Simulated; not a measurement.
# ZrC, r2SCAN +U: a self-consistent calculation at fixed positions

Program: an electronic-structure code (development build), plane waves with its own PAW datasets. The cell is a known structure type with other elements put in, at an estimated volume. It was generated, and needn't be a real material.

## Input

Lengths are in Å, energies in eV and positions fractional. Keys for the starting density, mixing and convergence are left out.

```yaml
crystal:
  lattice:
    - [0.0, 2.16096, 2.16096]
    - [2.16096, 0.0, 2.16096]
    - [2.16096, 2.16096, 0.0]
  atoms:
    - { symbol: Zr, position: [0.0, 0.0, 0.0] }
    - { symbol: C, position: [0.5, 0.5, 0.5] }
kpoints:
  mp_grid: { grid: [7, 7, 7], shift: [0.0, 0.0, 0.0] }
magnetization:
  spin_polarized: false
scf:
  occupations: { method: tetrahedron }
  lower_state_search: "off"
hamiltonian:
  pseudopotentials: { kind: paw }
  xc: r2scan
  hubbard:
    projectors: all-electron-ortho-atomic
    sites: [{ species: Zr, l: d, u_eff: 5.83 }]
basis:
  ecutwfc: 500
```

## Result

- Free energy: -4441.2535 eV per cell, -2220.6268 eV per atom (its zero depends on the PAW datasets)
- Valence electrons: 16
- k-points at the start of the run: 20
- Spin: not polarised

Electrons near each atom are the smooth valence density's integral over a sphere (radii in Å: Zr 1.40, C 1.06). The spheres may overlap, only waves up to 11 Å⁻¹ are summed, and the values aren't ionic charges.

| Atom | Electrons |
|---|---|
| Zr 1 | 10.98 |
| C 2 | 4.40 |

Eigenvalues of the Hubbard occupation matrices (for one spin):

- Zr 1 4d: 0.22 0.22 0.22 0.38 0.38

Long-wave Fourier components of the smooth valence density, as its integral over the cell times exp(-iG·r), in electrons:

| h k l | d, Å | Re | Im |
|---|---|---|---|
| 0 0 1 | 2.495 | 2.63 | 0.00 |
| 0 1 0 | 2.495 | 2.63 | 0.00 |
| 1 0 0 | 2.495 | 2.63 | 0.00 |
| 1 1 1 | 2.495 | 2.63 | 0.00 |
| 0 1 1 | 2.161 | 5.32 | 0.00 |
| 1 0 1 | 2.161 | 5.32 | 0.00 |
| 1 1 0 | 2.161 | 5.32 | 0.00 |
| 0 1 -1 | 1.528 | 2.02 | 0.00 |
| 1 0 -1 | 1.528 | 2.02 | 0.00 |
| 1 1 2 | 1.528 | 2.02 | 0.00 |
| 1 2 1 | 1.528 | 2.02 | 0.00 |
| 1 -1 0 | 1.528 | 2.02 | 0.00 |
| 2 1 1 | 1.528 | 2.02 | 0.00 |
| 0 1 2 | 1.303 | 0.55 | 0.00 |

This state isn't known to be the ground state.
